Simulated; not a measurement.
# BRh3Dy, PBE: a self-consistent calculation at fixed positions

Program: an electronic-structure code (development build), plane waves with its own PAW datasets. The cell is strained, with displaced atoms. It was generated, and needn't be a real material.

## Input

Lengths are in Å, energies in eV and positions fractional. Keys for the starting density, mixing and convergence are left out.

```yaml
crystal:
  lattice:
    - [4.267671, 0.038477, 0.008644]
    - [0.038477, 4.224744, 0.027786]
    - [0.008644, 0.027786, 4.272405]
  atoms:
    - { symbol: B, position: [0.502248, 0.486551, 0.48391] }
    - { symbol: Rh, position: [0.979337, 0.517903, 0.487699] }
    - { symbol: Rh, position: [0.488552, 0.994632, 0.511167] }
    - { symbol: Rh, position: [0.507673, 0.478246, 0.011521] }
    - { symbol: Dy, position: [0.009187, 0.021528, 0.993012] }
kpoints:
  mp_grid: { grid: [4, 4, 4], shift: [0.0, 0.5, 0.5] }
magnetization:
  spin_polarized: false
scf:
  occupations: { method: fermi_dirac }
  lower_state_search: "off"
hamiltonian:
  pseudopotentials: { kind: paw }
  xc: pbe
basis:
  ecutwfc: 420
```

## Result

- Free energy: -29969.2972 eV per cell, -5993.8594 eV per atom (its zero depends on the PAW datasets)
- Energy extrapolated to zero smearing: -29968.8291 eV per cell
- Valence electrons: 74
- k-points at the start of the run: 32
- Spin: not polarised

Electrons near each atom are the smooth valence density's integral over a sphere (radii in Å: B 1.15, Rh 1.40, Dy 1.40). The spheres may overlap, only waves up to 11 Å⁻¹ are summed, and the values aren't ionic charges.

| Atom | Electrons |
|---|---|
| B 1 | 3.32 |
| Rh 2 | 16.35 |
| Rh 3 | 16.36 |
| Rh 4 | 16.37 |
| Dy 5 | 17.96 |

Long-wave Fourier components of the smooth valence density, as its integral over the cell times exp(-iG·r), in electrons:

| h k l | d, Å | Re | Im |
|---|---|---|---|
| 0 0 1 | 4.272 | 0.13 | -0.60 |
| 1 0 0 | 4.267 | 0.00 | 0.56 |
| 0 1 0 | 4.224 | 0.17 | -2.13 |
| 1 1 0 | 3.029 | 3.05 | -2.74 |
| 1 0 1 | 3.025 | 3.57 | -0.95 |
| 0 1 1 | 3.023 | 3.22 | -1.56 |
| 1 0 -1 | 3.013 | 3.09 | -0.79 |
| 0 1 -1 | 2.984 | 3.14 | -7.62 |
| 1 -1 0 | 2.975 | 3.32 | -4.10 |
| 1 1 1 | 2.485 | 36.4 | -0.48 |
| 1 1 -1 | 2.457 | 35.5 | -0.03 |
| 1 -1 -1 | 2.449 | 35.7 | 1.99 |
| 1 -1 1 | 2.434 | 34.9 | 1.53 |
| 0 0 2 | 2.136 | 31.6 | -0.02 |

This state isn't known to be the ground state.
